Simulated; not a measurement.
# Cd2Ti2O6, a composed functional: a self-consistent calculation at fixed positions

Program: an electronic-structure code (development build), plane waves with its own PAW datasets. The cell is disordered. It was generated, and needn't be a real material.

## Input

Lengths are in Å, energies in eV and positions fractional. Keys for the starting density, mixing and convergence are left out.

```yaml
crystal:
  lattice:
    - [5.946205, 1.37032, -0.706321]
    - [0.491882, 4.280507, 0.57342]
    - [-0.411975, 0.646032, 4.865163]
  atoms:
    - { symbol: Cd, position: [0.337232, 0.388725, 0.301652] }
    - { symbol: Cd, position: [0.586553, 0.802582, 0.212599] }
    - { symbol: Ti, position: [0.008659, 0.801484, 0.516343] }
    - { symbol: Ti, position: [0.097226, 0.096984, 0.96557] }
    - { symbol: O, position: [0.413433, 0.045868, 0.746161] }
    - { symbol: O, position: [0.351467, 0.400716, 0.855257] }
    - { symbol: O, position: [0.911173, 0.370612, 0.258014] }
    - { symbol: O, position: [0.775184, 0.312613, 0.566207] }
    - { symbol: O, position: [0.655423, 0.780017, 0.677295] }
    - { symbol: O, position: [0.90973, 0.656908, 0.949493] }
kpoints:
  mp_grid: { grid: [3, 5, 4], shift: [0.0, 0.0, 0.5] }
magnetization:
  spin_polarized: false
scf:
  occupations: { method: fermi_dirac }
  lower_state_search: "off"
hamiltonian:
  pseudopotentials: { kind: paw }
  xc: { exchange: slater, correlation: lyp }
basis:
  ecutwfc: 420
```

## Result

- Free energy: -24251.2626 eV per cell, -2425.1263 eV per atom (its zero depends on the PAW datasets)
- Energy extrapolated to zero smearing: -24251.1535 eV per cell
- Valence electrons: 100
- k-points at the start of the run: 30
- Spin: not polarised

Electrons near each atom are the smooth valence density's integral over a sphere (radii in Å: Cd 1.40, Ti 1.40, O 0.95). The spheres may overlap, only waves up to 11 Å⁻¹ are summed, and the values aren't ionic charges.

| Atom | Electrons |
|---|---|
| Cd 1 | 19.00 |
| Cd 2 | 19.08 |
| Ti 3 | 10.75 |
| Ti 4 | 10.83 |
| O 5 | 5.49 |
| O 6 | 5.47 |
| O 7 | 5.51 |
| O 8 | 5.46 |
| O 9 | 5.43 |
| O 10 | 5.48 |

Long-wave Fourier components of the smooth valence density, as its integral over the cell times exp(-iG·r), in electrons:

| h k l | d, Å | Re | Im |
|---|---|---|---|
| 1 0 0 | 5.623 | -6.82 | -3.71 |
| 0 0 1 | 4.598 | -0.93 | -16.2 |
| 1 0 -1 | 4.138 | 2.35 | -16.4 |
| 1 1 0 | 3.975 | -18.4 | 1.66 |
| 0 1 0 | 3.906 | -3.48 | 4.42 |
| 0 1 1 | 3.605 | 6.55 | 10.1 |
| 1 1 1 | 3.241 | -7.21 | -6.19 |
| 1 0 1 | 3.171 | -1.39 | 5.88 |
| 1 -1 -1 | 2.864 | -12.4 | 11.9 |
| 2 1 0 | 2.837 | 35.5 | -6.49 |
| 1 1 -1 | 2.818 | -7.10 | -17.5 |
| 2 0 0 | 2.812 | 7.97 | 5.27 |
| 1 -1 0 | 2.762 | 19.1 | 6.98 |
| 2 0 -1 | 2.744 | 3.88 | -3.26 |

This state isn't known to be the ground state.
